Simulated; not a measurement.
# Zr4Ir8, r2SCAN: a self-consistent calculation at fixed positions

Program: an electronic-structure code (development build), plane waves with its own PAW datasets. The cell is strained, with displaced atoms. It was generated, and needn't be a real material.

## Input

Lengths are in Å, energies in eV and positions fractional. Keys for the starting density, mixing and convergence are left out.

```yaml
crystal:
  lattice:
    - [-7.356242, 3.703924, 3.731892]
    - [3.683877, 0.000371, 3.743032]
    - [3.675714, 3.690576, 0.008533]
  atoms:
    - { symbol: Zr, position: [0.01123, 0.986815, 0.014483] }
    - { symbol: Zr, position: [0.502403, 0.510791, 0.499408] }
    - { symbol: Zr, position: [0.130217, 0.388139, 0.372417] }
    - { symbol: Zr, position: [0.635976, 0.879023, 0.854623] }
    - { symbol: Ir, position: [0.324586, 0.927094, 0.959932] }
    - { symbol: Ir, position: [0.832654, 0.434554, 0.463369] }
    - { symbol: Ir, position: [0.055006, 0.661425, 0.706853] }
    - { symbol: Ir, position: [0.561893, 0.168259, 0.204927] }
    - { symbol: Ir, position: [0.310362, 0.967302, 0.452315] }
    - { symbol: Ir, position: [0.805954, 0.468731, 0.932076] }
    - { symbol: Ir, position: [0.293438, 0.434045, 0.93731] }
    - { symbol: Ir, position: [0.80584, 0.930216, 0.412817] }
kpoints:
  mp_grid: { grid: [2, 4, 4], shift: [0.5, 0.0, 0.0] }
magnetization:
  spin_polarized: false
scf:
  occupations: { method: gaussian, width: 0.0271 }
  lower_state_search: "off"
hamiltonian:
  pseudopotentials: { kind: paw }
  xc: r2scan
basis:
  ecutwfc: 500
```

## Result

- Free energy: -112378.2409 eV per cell, -9364.8534 eV per atom (its zero depends on the PAW datasets)
- Energy extrapolated to zero smearing: -112378.2384 eV per cell
- Valence electrons: 184
- k-points at the start of the run: 16
- Spin: not polarised

Electrons near each atom are the smooth valence density's integral over a sphere (radii in Å: Zr 1.40, Ir 1.40). The spheres may overlap, only waves up to 11 Å⁻¹ are summed, and the values aren't ionic charges.

| Atom | Electrons |
|---|---|
| Zr 1 | 9.97 |
| Zr 2 | 9.93 |
| Zr 3 | 9.98 |
| Zr 4 | 9.96 |
| Ir 5 | 16.28 |
| Ir 6 | 16.33 |
| Ir 7 | 16.42 |
| Ir 8 | 16.24 |
| Ir 9 | 16.27 |
| Ir 10 | 16.30 |
| Ir 11 | 16.30 |
| Ir 12 | 16.29 |

Long-wave Fourier components of the smooth valence density, as its integral over the cell times exp(-iG·r), in electrons:

| h k l | d, Å | Re | Im |
|---|---|---|---|
| 1 0 0 | 8.556 | 1.98 | -0.30 |
| 0 1 0 | 4.498 | -1.23 | 2.32 |
| 0 0 1 | 4.452 | -0.33 | -0.14 |
| 1 -1 -1 | 4.447 | -1.01 | 2.00 |
| 0 1 1 | 4.280 | -19.5 | -20.9 |
| 1 -1 0 | 4.280 | -21.3 | -18.7 |
| 2 0 0 | 4.278 | -20.7 | 18.9 |
| 1 0 -1 | 4.267 | -15.4 | -22.6 |
| 1 1 0 | 3.738 | -12.0 | 0.92 |
| 1 0 1 | 3.694 | -0.08 | -0.64 |
| 2 -1 -1 | 3.679 | 9.39 | 2.17 |
| 1 1 1 | 3.412 | 4.83 | -0.23 |
| 2 0 -1 | 3.396 | -3.33 | -1.52 |
| 2 -1 0 | 3.389 | 1.12 | -0.22 |

This state isn't known to be the ground state.
